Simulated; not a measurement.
# Si2ErLi2, r2SCAN: a self-consistent calculation at fixed positions

Program: an electronic-structure code (development build), plane waves with its own PAW datasets. The cell is a known structure type with other elements put in, then strained and with its atoms displaced. It was generated, and needn't be a real material.

## Input

Lengths are in Å, energies in eV and positions fractional. Keys for the starting density, mixing and convergence are left out.

```yaml
crystal:
  lattice:
    - [-0.020391, 4.121014, -0.005613]
    - [3.763318, -0.020391, -0.024563]
    - [1.901187, 2.057103, -4.940489]
  atoms:
    - { symbol: Si, position: [0.417653, 0.375048, 0.222026] }
    - { symbol: Si, position: [0.632648, 0.643443, 0.757585] }
    - { symbol: Er, position: [0.010294, 0.008149, 0.979632] }
    - { symbol: Li, position: [0.721808, 0.213326, 0.500669] }
    - { symbol: Li, position: [0.22684, 0.766292, 0.485056] }
kpoints:
  mp_grid: { grid: [5, 5, 4], shift: [0.5, 0.0, 0.0] }
magnetization:
  spin_polarized: false
scf:
  occupations: { method: fermi_dirac }
  lower_state_search: standard
hamiltonian:
  pseudopotentials: { kind: paw }
  xc: r2scan
basis:
  ecutwfc: 500
```

## Result

- Free energy: -13786.1671 eV per cell, -2757.2334 eV per atom (its zero depends on the PAW datasets)
- Energy extrapolated to zero smearing: -13785.9801 eV per cell
- Valence electrons: 36
- k-points at the start of the run: 51
- Spin: not polarised

Electrons near each atom are the smooth valence density's integral over a sphere (radii in Å: Si 1.40, Er 1.40, Li 1.40). The spheres may overlap, only waves up to 11 Å⁻¹ are summed, and the values aren't ionic charges.

| Atom | Electrons |
|---|---|
| Si 1 | 3.52 |
| Si 2 | 3.57 |
| Er 3 | 20.01 |
| Li 4 | 3.50 |
| Li 5 | 3.44 |

Long-wave Fourier components of the smooth valence density, as its integral over the cell times exp(-iG·r), in electrons:

| h k l | d, Å | Re | Im |
|---|---|---|---|
| 0 0 1 | 4.925 | 13.9 | 2.18 |
| 1 0 1 | 3.805 | 13.7 | 1.29 |
| 1 0 0 | 3.798 | 13.5 | -0.59 |
| 0 1 1 | 3.530 | 12.7 | 1.16 |
| 0 1 0 | 3.501 | 14.4 | -0.63 |
| 1 -1 0 | 2.793 | 11.8 | -0.71 |
| 1 1 1 | 2.764 | 11.8 | -1.06 |
| 1 0 2 | 2.571 | 13.9 | 2.49 |
| 1 0 -1 | 2.564 | 13.6 | -2.63 |
| 0 1 2 | 2.490 | 13.2 | 2.63 |
| 0 0 2 | 2.462 | 14.6 | 3.37 |
| 0 1 -1 | 2.459 | 12.3 | -2.36 |
| 1 -1 -1 | 2.437 | 15.9 | -1.64 |
| 1 1 2 | 2.422 | 15.6 | 2.74 |

This state isn't known to be the ground state.
